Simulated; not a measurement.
# Ga3Au, a composed functional: a self-consistent calculation at fixed positions

Program: an electronic-structure code (development build), plane waves with its own PAW datasets. The cell is a known structure type with other elements put in, at an estimated volume. It was generated, and needn't be a real material.

## Input

Lengths are in Å, energies in eV and positions fractional. Keys for the starting density, mixing and convergence are left out.

```yaml
crystal:
  lattice:
    - [4.101436, 0.0, 0.0]
    - [0.0, 4.101436, 0.0]
    - [0.0, 0.0, 4.101436]
  atoms:
    - { symbol: Ga, position: [0.0, 0.5, 0.5] }
    - { symbol: Ga, position: [0.5, 0.0, 0.5] }
    - { symbol: Ga, position: [0.5, 0.5, 0.0] }
    - { symbol: Au, position: [0.0, 0.0, 0.0] }
kpoints:
  mp_grid: { grid: [3, 3, 3], shift: [0, 0, 0] }
magnetization:
  spin_polarized: false
scf:
  occupations: { method: gaussian, width: 0.0196 }
hamiltonian:
  pseudopotentials: { kind: paw }
  xc:
    exchange: pbe
    correlation: pbe
    exx: { coeff: 0.246, omega: 0.153 }
basis:
  ecutwfc: 420
```

## Result

The hybrid ran on the mesh above. Its free energy and density were then corrected to a 5×5×5 mesh, by adding the change that a PBE run showed between the two meshes.

- Free energy: -24502.3759 eV per cell, -6125.5940 eV per atom (its zero depends on the PAW datasets)
- Valence electrons: 58
- k-points at the start of the run: 4
- Spin: not polarised

Electrons near each atom are the smooth valence density's integral over a sphere (radii in Å: Ga 1.40, Au 1.40). The spheres may overlap, only waves up to 11 Å⁻¹ are summed, and the values aren't ionic charges.

| Atom | Electrons |
|---|---|
| Ga 1 | 11.90 |
| Ga 2 | 11.90 |
| Ga 3 | 11.90 |
| Au 4 | 17.91 |

Long-wave Fourier components of the smooth valence density, as its integral over the cell times exp(-iG·r), in electrons:

| h k l | d, Å | Re | Im |
|---|---|---|---|
| 0 0 1 | 4.101 | 4.06 | 0.00 |
| 0 1 0 | 4.101 | 4.06 | 0.00 |
| 1 0 0 | 4.101 | 4.06 | 0.00 |
| 0 1 1 | 2.900 | 2.52 | 0.00 |
| 0 1 -1 | 2.900 | 2.52 | 0.00 |
| 1 0 1 | 2.900 | 2.52 | 0.00 |
| 1 0 -1 | 2.900 | 2.52 | 0.00 |
| 1 1 0 | 2.900 | 2.52 | 0.00 |
| 1 -1 0 | 2.900 | 2.52 | 0.00 |
| 1 1 1 | 2.368 | 32.6 | 0.00 |
| 1 1 -1 | 2.368 | 32.6 | 0.00 |
| 1 -1 1 | 2.368 | 32.6 | 0.00 |
| 1 -1 -1 | 2.368 | 32.6 | 0.00 |
| 0 0 2 | 2.051 | 28.5 | 0.00 |

This state isn't known to be the ground state.
